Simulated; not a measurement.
# Mn6Sn2, a composed functional: a self-consistent calculation at fixed positions

Program: an electronic-structure code (development build), plane waves with its own PAW datasets. The cell matches entry 1522909 of the Crystallography Open Database, at 0.967 times its volume per atom.

## Input

Lengths are in Å, energies in eV and positions fractional. Keys for the starting density, mixing and convergence are left out.

```yaml
crystal:
  lattice:
    - [5.60713747, 0.0, 0.0]
    - [-2.80356873, 4.85591949, 0.0]
    - [0.0, 0.0, 4.47977649]
  atoms:
    - { symbol: Mn, position: [0.833, 0.666, 0.25] }
    - { symbol: Mn, position: [0.167, 0.833, 0.75] }
    - { symbol: Mn, position: [0.334, 0.167, 0.25] }
    - { symbol: Mn, position: [0.167, 0.334, 0.75] }
    - { symbol: Mn, position: [0.833, 0.167, 0.25] }
    - { symbol: Mn, position: [0.666, 0.833, 0.75] }
    - { symbol: Sn, position: [0.3333, 0.6667, 0.25] }
    - { symbol: Sn, position: [0.6666, 0.3333, 0.75] }
kpoints:
  mp_grid: { grid: [4, 4, 4], shift: [0.0, 0.0, 0.0] }
magnetization:
  spin_polarized: false
scf:
  occupations: { method: fermi_dirac }
  lower_state_search: "off"
hamiltonian:
  pseudopotentials: { kind: paw }
  xc: { exchange: { rpbe: 0.44, rpw86: 0.56 }, correlation: lyp }
basis:
  ecutwfc: 420
```

## Result

- Free energy: -35588.6875 eV per cell, -4448.5859 eV per atom (its zero depends on the PAW datasets)
- Energy extrapolated to zero smearing: -35588.3529 eV per cell
- Valence electrons: 118
- k-points at the start of the run: 21
- Spin: not polarised

Electrons near each atom are the smooth valence density's integral over a sphere (radii in Å: Mn 1.40, Sn 1.40). The spheres may overlap, only waves up to 11 Å⁻¹ are summed, and the values aren't ionic charges.

| Atom | Electrons |
|---|---|
| Mn 1 | 14.47 |
| Mn 2 | 14.47 |
| Mn 3 | 14.47 |
| Mn 4 | 14.47 |
| Mn 5 | 14.47 |
| Mn 6 | 14.47 |
| Sn 7 | 12.53 |
| Sn 8 | 12.53 |

Long-wave Fourier components of the smooth valence density, as its integral over the cell times exp(-iG·r), in electrons:

| h k l | d, Å | Re | Im |
|---|---|---|---|
| 1 -1 0 | 4.856 | 1.69 | 0.00 |
| 1 0 0 | 4.856 | 1.69 | 0.00 |
| 0 1 0 | 4.856 | 1.69 | 0.00 |
| 1 0 1 | 3.293 | 3.93 | 0.00 |
| 1 0 -1 | 3.293 | -3.93 | 0.00 |
| 1 -1 1 | 3.293 | -3.93 | 0.00 |
| 1 -1 -1 | 3.293 | 3.93 | 0.00 |
| 0 1 1 | 3.293 | -3.92 | 0.00 |
| 0 1 -1 | 3.293 | 3.92 | 0.00 |
| 2 -1 0 | 2.804 | -4.54 | 0.01 |
| 1 -2 0 | 2.804 | -4.54 | 0.00 |
| 1 1 0 | 2.804 | -4.54 | 0.00 |
| 2 -2 0 | 2.428 | -33.5 | 0.00 |
| 2 0 0 | 2.428 | -33.5 | 0.00 |

This state isn't known to be the ground state.
